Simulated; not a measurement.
# LaO3Mn, r2SCAN with spin-orbit coupling: a self-consistent calculation at fixed positions

Program: an electronic-structure code (development build), plane waves with its own PAW datasets. The cell is strained, with displaced atoms. It was generated, and needn't be a real material.

## Input

Lengths are in Å, energies in eV and positions fractional. Keys for the starting density, mixing and convergence are left out.

```yaml
crystal:
  lattice:
    - [4.064699, 0.043679, 0.054365]
    - [0.043679, 3.930756, 0.038981]
    - [0.054365, 0.038981, 3.968622]
  atoms:
    - { symbol: La, position: [0.975737, 0.99525, 0.002046] }
    - { symbol: O, position: [0.484084, 0.489628, 0.984812] }
    - { symbol: O, position: [0.01883, 0.474389, 0.522302] }
    - { symbol: O, position: [0.50687, 0.991043, 0.477713] }
    - { symbol: Mn, position: [0.508428, 0.471, 0.50092], spin: 4.5, spin_axis: [0.0137, 0.00982, 0.99986] }
kpoints:
  mp_grid: { grid: [5, 5, 5], shift: [0.5, 0.0, 0.0] }
magnetization:
  noncollinear: true
  spin_orbit: true
scf:
  occupations: { method: gaussian, width: 0.1018 }
hamiltonian:
  pseudopotentials: { kind: paw_fr }
  xc: r2scan
basis:
  ecutwfc: 500
```

## Result

- Free energy: -11865.8596 eV per cell, -2373.1719 eV per atom (its zero depends on the PAW datasets)
- Energy extrapolated to zero smearing: -11865.8566 eV per cell
- Valence electrons: 44
- k-points at the start of the run: 125
- Spin: spinor wavefunctions
- Total spin moment of the cell: about (0.1, 0.0, 4.0) μB

Electrons near each atom are the smooth valence density's integral over a sphere (radii in Å: La 1.40, O 0.95, Mn 1.40). The spheres may overlap, only waves up to 11 Å⁻¹ are summed, and the values aren't ionic charges. The spin moments are the program's own, under a smooth weight round each atom that overlaps its neighbours', so an atom can show some of a neighbour's spin and they needn't add up to the total.

| Atom | Electrons | Spin moment (x, y, z), μB |
|---|---|---|
| La 1 | 8.01 | 0.00, 0.00, 0.01 |
| O 2 | 5.72 | 0.01, 0.00, 0.35 |
| O 3 | 5.70 | 0.00, 0.00, 0.27 |
| O 4 | 5.73 | 0.01, 0.00, 0.37 |
| Mn 5 | 15.13 | 0.05, 0.04, 3.53 |

Long-wave Fourier components of the smooth valence density, as the integral over the cell of the density times exp(-iG·r), in electrons:

| h k l | d, Å | Re | Im |
|---|---|---|---|
| 1 0 0 | 4.063 | -11.2 | 0.63 |
| 0 0 1 | 3.967 | -11.1 | 0.49 |
| 0 1 0 | 3.929 | -10.9 | -2.84 |
| 1 0 1 | 2.877 | 9.40 | 0.63 |
| 1 1 0 | 2.855 | 8.98 | 2.43 |
| 0 1 1 | 2.819 | 9.04 | 0.33 |
| 1 0 -1 | 2.801 | 8.86 | -0.81 |
| 1 -1 0 | 2.795 | 8.86 | -0.08 |
| 0 1 -1 | 2.765 | 8.52 | 3.75 |
| 1 1 1 | 2.354 | 4.73 | 0.50 |
| 1 -1 1 | 2.290 | 4.43 | 1.43 |
| 1 1 -1 | 2.282 | 4.43 | -0.27 |
| 1 -1 -1 | 2.280 | 4.54 | 0.66 |
| 2 0 0 | 2.031 | 18.2 | -0.76 |

This state isn't known to be the ground state.
